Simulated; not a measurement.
# Mn4Nb4F23, r2SCAN: a self-consistent calculation at fixed positions

Program: an electronic-structure code (development build), plane waves with its own PAW datasets. The cell is a crystal's, with a point defect. It was generated, and needn't be a real material.

## Input

Lengths are in Å, energies in eV and positions fractional. Keys for the starting density, mixing and convergence are left out.

```yaml
crystal:
  lattice:
    - [7.909908, 4.725, 0.002908]
    - [0.005025, 6.294293, 4.654139]
    - [5.329789, -3.244895, 4.786418]
  atoms:
    - { symbol: Mn, position: [0.995522, 0.979578, 0.509143] }
    - { symbol: Mn, position: [0.986144, 0.514985, 0.997085] }
    - { symbol: Mn, position: [0.502975, 0.271559, 0.253766] }
    - { symbol: Mn, position: [0.509843, 0.759341, 0.731988] }
    - { symbol: Nb, position: [0.025282, 0.974429, 0.968478] }
    - { symbol: Nb, position: [0.01241, 0.490301, 0.483163] }
    - { symbol: Nb, position: [0.493442, 0.253406, 0.751633] }
    - { symbol: Nb, position: [0.504802, 0.741691, 0.250045] }
    - { symbol: F, position: [0.049764, 0.219332, 0.017809] }
    - { symbol: F, position: [0.536777, 0.484553, 0.771443] }
    - { symbol: F, position: [0.553821, 0.977281, 0.282147] }
    - { symbol: F, position: [0.250253, 0.415459, 0.804383] }
    - { symbol: F, position: [0.251143, 0.918806, 0.297785] }
    - { symbol: F, position: [0.757843, 0.168508, 0.06434] }
    - { symbol: F, position: [0.738207, 0.686894, 0.57212] }
    - { symbol: F, position: [0.4487, 0.220746, 0.007228] }
    - { symbol: F, position: [0.427769, 0.72667, 0.520204] }
    - { symbol: F, position: [0.950426, 0.470929, 0.771521] }
    - { symbol: F, position: [0.930664, 0.995657, 0.259889] }
    - { symbol: F, position: [0.441479, 0.030366, 0.738209] }
    - { symbol: F, position: [0.460551, 0.548719, 0.216284] }
    - { symbol: F, position: [0.952428, 0.27559, 0.452269] }
    - { symbol: F, position: [0.927924, 0.805566, 0.980763] }
    - { symbol: F, position: [0.251952, 0.320756, 0.429471] }
    - { symbol: F, position: [0.230942, 0.825343, 0.952461] }
    - { symbol: F, position: [0.762309, 0.058009, 0.666517] }
    - { symbol: F, position: [0.744115, 0.58905, 0.171625] }
    - { symbol: F, position: [0.041378, 0.045135, 0.744792] }
    - { symbol: F, position: [0.050274, 0.540708, 0.224315] }
    - { symbol: F, position: [0.568744, 0.271495, 0.484589] }
    - { symbol: F, position: [0.562377, 0.755934, 0.981337] }
kpoints:
  mp_grid: { grid: [3, 3, 3], shift: [0.5, 0.5, 0.0] }
magnetization:
  spin_polarized: false
scf:
  occupations: { method: fermi_dirac }
  lower_state_search: "off"
hamiltonian:
  pseudopotentials: { kind: paw }
  xc: r2scan
basis:
  ecutwfc: 500
```

## Result

- Free energy: -52502.6347 eV per cell, -1693.6334 eV per atom (its zero depends on the PAW datasets)
- Energy extrapolated to zero smearing: -52502.2432 eV per cell
- Valence electrons: 273
- k-points at the start of the run: 14
- Spin: not polarised

Electrons near each atom are the smooth valence density's integral over a sphere (radii in Å: Mn 1.40, Nb 1.40, F 0.96). The spheres may overlap, only waves up to 11 Å⁻¹ are summed, and the values aren't ionic charges.

| Atom | Electrons |
|---|---|
| Mn 1 | 14.21 |
| Mn 2 | 14.39 |
| Mn 3 | 14.19 |
| Mn 4 | 14.59 |
| Nb 5 | 12.48 |
| Nb 6 | 11.31 |
| Nb 7 | 11.63 |
| Nb 8 | 12.09 |
| F 9 | 6.72 |
| F 10 | 6.74 |
| F 11 | 6.71 |
| F 12 | 6.76 |
| F 13 | 6.73 |
| F 14 | 6.73 |
| F 15 | 6.76 |
| F 16 | 6.75 |
| F 17 | 6.75 |
| F 18 | 6.73 |
| F 19 | 6.71 |
| F 20 | 6.77 |
| F 21 | 6.86 |
| F 22 | 6.71 |
| F 23 | 6.79 |
| F 24 | 6.76 |
| F 25 | 6.87 |
| F 26 | 6.75 |
| F 27 | 6.81 |
| F 28 | 6.82 |
| F 29 | 6.74 |
| F 30 | 6.75 |
| F 31 | 6.74 |

Long-wave Fourier components of the smooth valence density, as the integral over the cell of the density times exp(-iG·r), in electrons:

| h k l | d, Å | Re | Im |
|---|---|---|---|
| 1 0 0 | 7.715 | -5.53 | 4.17 |
| 0 0 1 | 7.228 | 7.33 | 0.02 |
| 0 1 0 | 7.054 | 1.92 | -1.64 |
| 1 1 0 | 6.902 | 0.97 | -4.81 |
| 1 0 1 | 6.766 | 10.4 | -1.37 |
| 1 1 1 | 5.615 | 0.79 | 0.32 |
| 0 1 -1 | 5.459 | -3.11 | 2.80 |
| 0 1 1 | 4.718 | -5.28 | 11.7 |
| 1 1 -1 | 4.538 | -7.63 | 5.96 |
| 1 0 -1 | 4.470 | 7.39 | -1.72 |
| 2 1 1 | 4.380 | -4.83 | 6.51 |
| 1 -1 1 | 4.378 | -11.1 | -7.35 |
| 1 -1 0 | 4.352 | 9.35 | 5.93 |
| 2 1 0 | 4.245 | -3.53 | -3.33 |

This state isn't known to be the ground state. Spin polarisation was switched off, and a magnetic state may lie much lower.
